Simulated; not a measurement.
# K2TlBiS4, PBE: a self-consistent calculation at fixed positions

Program: an electronic-structure code (development build), plane waves with its own PAW datasets. The cell is a crystal's, with a point defect. It was generated, and needn't be a real material.

## Input

Lengths are in Å, energies in eV and positions fractional. Keys for the starting density, mixing and convergence are left out.

```yaml
crystal:
  lattice:
    - [6.137012, 3.557078, -0.023712]
    - [-2.048183, 3.56143, -0.025384]
    - [-2.045421, 1.135971, 7.349624]
  atoms:
    - { symbol: K, position: [0.011117, 0.003267, 0.969569] }
    - { symbol: K, position: [0.517846, 0.42781, 0.996665] }
    - { symbol: Tl, position: [0.263575, 0.301577, 0.496725] }
    - { symbol: Bi, position: [0.752313, 0.716081, 0.503886] }
    - { symbol: S, position: [0.113462, 0.646069, 0.703313] }
    - { symbol: S, position: [0.611539, 0.133895, 0.699186] }
    - { symbol: S, position: [0.406916, 0.829256, 0.281524] }
    - { symbol: S, position: [0.875261, 0.369274, 0.291306] }
kpoints:
  mp_grid: { grid: [3, 5, 3], shift: [0.5, 0.5, 0.0] }
magnetization:
  spin_polarized: true
scf:
  occupations: { method: fermi_dirac }
hamiltonian:
  pseudopotentials: { kind: paw }
  xc: pbe
total_charge: -1
basis:
  ecutwfc: 420
```

## Result

- Free energy: -30522.8044 eV per cell, -3815.3505 eV per atom (its zero depends on the PAW datasets)
- Energy extrapolated to zero smearing: -30522.7520 eV per cell
- Valence electrons: 71
- k-points at the start of the run: 23
- Spin: collinear, with every site's spin moment under 0.01 μB

Electrons near each atom are the smooth valence density's integral over a sphere (radii in Å: K 1.40, Tl 1.40, Bi 1.40, S 1.32). The spheres may overlap, only waves up to 11 Å⁻¹ are summed, and the values aren't ionic charges.

| Atom | Electrons |
|---|---|
| K 1 | 7.88 |
| K 2 | 7.90 |
| Tl 3 | 11.29 |
| Bi 4 | 12.73 |
| S 5 | 5.34 |
| S 6 | 5.37 |
| S 7 | 5.33 |
| S 8 | 5.31 |

Long-wave Fourier components of the smooth valence density, as its integral over the cell times exp(-iG·r), in electrons:

| h k l | d, Å | Re | Im |
|---|---|---|---|
| 0 0 1 | 7.358 | -14.6 | 1.50 |
| 1 0 0 | 6.996 | -1.45 | 2.71 |
| 1 0 -1 | 5.548 | 0.26 | -3.53 |
| 1 0 1 | 4.698 | 0.85 | 0.43 |
| 0 1 0 | 3.970 | -4.83 | -0.69 |
| 0 1 1 | 3.944 | 5.59 | -2.14 |
| 0 0 2 | 3.679 | 16.7 | 1.38 |
| 1 1 0 | 3.522 | -4.65 | 2.81 |
| 1 0 -2 | 3.503 | -1.01 | -1.00 |
| 1 -1 -1 | 3.501 | -5.68 | -4.24 |
| 2 0 0 | 3.498 | -3.29 | -0.69 |
| 1 -1 0 | 3.387 | 14.0 | -2.91 |
| 2 0 -1 | 3.383 | 14.4 | -3.89 |
| 1 1 1 | 3.374 | 14.1 | 0.38 |

This state isn't known to be the ground state.
